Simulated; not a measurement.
# BaPd2Ag2, r2SCAN with spin-orbit coupling: a self-consistent calculation at fixed positions

Program: an electronic-structure code (development build), plane waves with its own PAW datasets. The cell is a known structure type with other elements put in, at an estimated volume. It was generated, and needn't be a real material.

## Input

Lengths are in Å, energies in eV and positions fractional. Keys for the starting density, mixing and convergence are left out.

```yaml
crystal:
  lattice:
    - [0.0, 4.54902, 0.0]
    - [4.54902, 0.0, 0.0]
    - [2.27451, 2.27451, -5.367087]
  atoms:
    - { symbol: Ba, position: [0.0, 0.0, 0.0] }
    - { symbol: Pd, position: [0.75, 0.25, 0.5] }
    - { symbol: Pd, position: [0.25, 0.75, 0.5] }
    - { symbol: Ag, position: [0.376, 0.376, 0.248] }
    - { symbol: Ag, position: [0.624, 0.624, 0.752] }
kpoints:
  mp_grid: { grid: [4, 4, 4], shift: [0.0, 0.0, 0.5] }
magnetization:
  noncollinear: true
  spin_orbit: true
scf:
  occupations: { method: fermi_dirac, width: 0.035 }
hamiltonian:
  pseudopotentials: { kind: paw_fr }
  xc: r2scan
basis:
  ecutwfc: 500
```

## Result

- Free energy: -35101.5660 eV per cell, -7020.3132 eV per atom (its zero depends on the PAW datasets)
- Energy extrapolated to zero smearing: -35101.5597 eV per cell
- Valence electrons: 84
- k-points at the start of the run: 64 (the crystal's symmetry wasn't imposed)
- Spin: spinor wavefunctions, with every site's spin moment under 0.01 μB

Electrons near each atom are the smooth valence density's integral over a sphere (radii in Å: Ba 1.40, Pd 1.40, Ag 1.40). The spheres may overlap, only waves up to 11 Å⁻¹ are summed, and the values aren't ionic charges.

| Atom | Electrons |
|---|---|
| Ba 1 | 7.36 |
| Pd 2 | 17.29 |
| Pd 3 | 17.29 |
| Ag 4 | 18.25 |
| Ag 5 | 18.25 |

Long-wave Fourier components of the smooth valence density, as its integral over the cell times exp(-iG·r), in electrons:

| h k l | d, Å | Re | Im |
|---|---|---|---|
| 0 0 1 | 5.367 | -24.1 | 0.00 |
| 0 1 0 | 4.188 | -16.3 | 0.00 |
| 0 1 1 | 4.188 | -16.3 | 0.00 |
| 1 0 0 | 4.188 | -16.3 | 0.00 |
| 1 0 1 | 4.188 | -16.3 | 0.00 |
| 1 1 1 | 3.217 | 5.75 | 0.00 |
| 1 -1 0 | 3.217 | 5.75 | 0.00 |
| 0 1 2 | 2.812 | 19.6 | 0.00 |
| 0 1 -1 | 2.812 | 19.6 | 0.00 |
| 1 0 2 | 2.812 | 19.6 | 0.00 |
| 1 0 -1 | 2.812 | 19.6 | 0.00 |
| 1 1 0 | 2.759 | 25.0 | 0.00 |
| 1 1 2 | 2.759 | 25.0 | 0.00 |
| 1 -1 1 | 2.759 | 25.0 | 0.00 |

This state isn't known to be the ground state.
